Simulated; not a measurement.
# Ge2Cd2Mg4, r2SCAN: a self-consistent calculation at fixed positions

Program: an electronic-structure code (development build), plane waves with its own PAW datasets. The cell is a known structure type with other elements put in, at an estimated volume. It was generated, and needn't be a real material.

## Input

Lengths are in Å, energies in eV and positions fractional. Keys for the starting density, mixing and convergence are left out.

```yaml
crystal:
  lattice:
    - [0.0, 5.667759, 0.0]
    - [5.667759, 0.0, 0.0]
    - [2.833879, 2.833879, -5.316611]
  atoms:
    - { symbol: Ge, position: [0.5, 0.5, 0.0] }
    - { symbol: Ge, position: [0.25, 0.75, 0.5] }
    - { symbol: Cd, position: [0.0, 0.0, 0.0] }
    - { symbol: Cd, position: [0.75, 0.25, 0.5] }
    - { symbol: Mg, position: [0.375, 0.4089, 0.75] }
    - { symbol: Mg, position: [0.5911, 0.125, 0.25] }
    - { symbol: Mg, position: [0.875, 0.8411, 0.75] }
    - { symbol: Mg, position: [0.1589, 0.625, 0.25] }
kpoints:
  mp_grid: { grid: [4, 4, 4], shift: [0.0, 0.0, 0.5] }
magnetization:
  spin_polarized: false
scf:
  occupations: { method: fermi_dirac }
  lower_state_search: "off"
hamiltonian:
  pseudopotentials: { kind: paw }
  xc: r2scan
basis:
  ecutwfc: 500
```

## Result

- Free energy: -32839.9079 eV per cell, -4104.9885 eV per atom (its zero depends on the PAW datasets)
- Energy extrapolated to zero smearing: -32839.8277 eV per cell
- Valence electrons: 108
- k-points at the start of the run: 11
- Spin: not polarised

Electrons near each atom are the smooth valence density's integral over a sphere (radii in Å: Ge 1.40, Cd 1.40, Mg 1.40). The spheres may overlap, only waves up to 11 Å⁻¹ are summed, and the values aren't ionic charges.

| Atom | Electrons |
|---|---|
| Ge 1 | 13.30 |
| Ge 2 | 13.30 |
| Cd 3 | 18.92 |
| Cd 4 | 18.92 |
| Mg 5 | 9.40 |
| Mg 6 | 9.40 |
| Mg 7 | 9.40 |
| Mg 8 | 9.40 |

Long-wave Fourier components of the smooth valence density, as its integral over the cell times exp(-iG·r), in electrons:

| h k l | d, Å | Re | Im |
|---|---|---|---|
| 0 1 0 | 5.002 | 2.30 | -2.30 |
| 1 0 0 | 5.002 | 2.30 | 2.30 |
| 0 1 1 | 5.002 | 2.30 | 2.30 |
| 1 0 1 | 5.002 | 2.30 | -2.30 |
| 1 1 0 | 3.200 | 48.2 | 28.4 |
| 1 -1 1 | 3.200 | 48.2 | 28.4 |
| 1 -1 -1 | 3.200 | 48.2 | -28.4 |
| 1 1 2 | 3.200 | 48.2 | -28.4 |
| 0 1 2 | 3.005 | 5.78 | -5.78 |
| 0 1 -1 | 3.005 | 5.78 | 5.78 |
| 1 0 2 | 3.005 | 5.78 | 5.78 |
| 1 0 -1 | 3.005 | 5.78 | -5.78 |
| 0 2 1 | 2.834 | 18.3 | 0.00 |
| 2 0 1 | 2.834 | 18.3 | 0.00 |

This state isn't known to be the ground state.
